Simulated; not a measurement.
# Zn4Hf2, r2SCAN: a self-consistent calculation at fixed positions

Program: an electronic-structure code (development build), plane waves with its own PAW datasets. The cell is a crystal's, with a point defect. It was generated, and needn't be a real material.

## Input

Lengths are in Å, energies in eV and positions fractional. Keys for the starting density, mixing and convergence are left out.

```yaml
crystal:
  lattice:
    - [-0.037668, 3.435647, 3.61489]
    - [3.768124, -0.086929, 3.664151]
    - [3.7697, 3.486483, -0.088504]
  atoms:
    - { symbol: Zn, position: [0.031596, 0.012349, 0.94535] }
    - { symbol: Hf, position: [0.243055, 0.248338, 0.213256] }
    - { symbol: Zn, position: [0.640862, 0.622616, 0.656262] }
    - { symbol: Zn, position: [0.095853, 0.650317, 0.62279] }
    - { symbol: Hf, position: [0.659168, 0.624305, 0.128185] }
    - { symbol: Zn, position: [0.606972, 0.144804, 0.619183] }
kpoints:
  mp_grid: { grid: [4, 4, 4], shift: [0.5, 0.5, 0.0] }
magnetization:
  spin_polarized: false
scf:
  occupations: { method: gaussian, width: 0.0687 }
  lower_state_search: "off"
hamiltonian:
  pseudopotentials: { kind: paw }
  xc: r2scan
basis:
  ecutwfc: 500
```

## Result

- Free energy: -44766.9378 eV per cell, -7461.1563 eV per atom (its zero depends on the PAW datasets)
- Energy extrapolated to zero smearing: -44766.9340 eV per cell
- Valence electrons: 100
- k-points at the start of the run: 32
- Spin: not polarised

Electrons near each atom are the smooth valence density's integral over a sphere (radii in Å: Zn 1.40, Hf 1.40). The spheres may overlap, only waves up to 11 Å⁻¹ are summed, and the values aren't ionic charges.

| Atom | Electrons |
|---|---|
| Zn 1 | 11.17 |
| Hf 2 | 23.96 |
| Zn 3 | 11.73 |
| Zn 4 | 11.69 |
| Hf 5 | 24.40 |
| Zn 6 | 11.66 |

Long-wave Fourier components of the smooth valence density, as its integral over the cell times exp(-iG·r), in electrons:

| h k l | d, Å | Re | Im |
|---|---|---|---|
| 0 0 1 | 4.273 | 8.84 | -10.3 |
| 0 1 0 | 4.273 | -11.7 | 0.28 |
| 1 0 0 | 4.190 | -6.55 | 3.13 |
| 1 1 1 | 4.134 | -18.5 | -0.11 |
| 0 1 1 | 3.787 | -12.1 | 8.34 |
| 1 1 0 | 3.682 | -15.5 | -13.4 |
| 1 0 1 | 3.502 | -7.92 | 5.88 |
| 1 0 -1 | 2.654 | 14.7 | -3.97 |
| 1 2 1 | 2.626 | 30.7 | 2.86 |
| 0 1 -1 | 2.588 | 14.3 | -5.39 |
| 1 -1 0 | 2.585 | 31.1 | -9.12 |
| 1 1 2 | 2.558 | 14.1 | 18.9 |
| 2 1 1 | 2.490 | 28.4 | -0.43 |
| 0 1 2 | 2.269 | 16.4 | 28.2 |

This state isn't known to be the ground state.
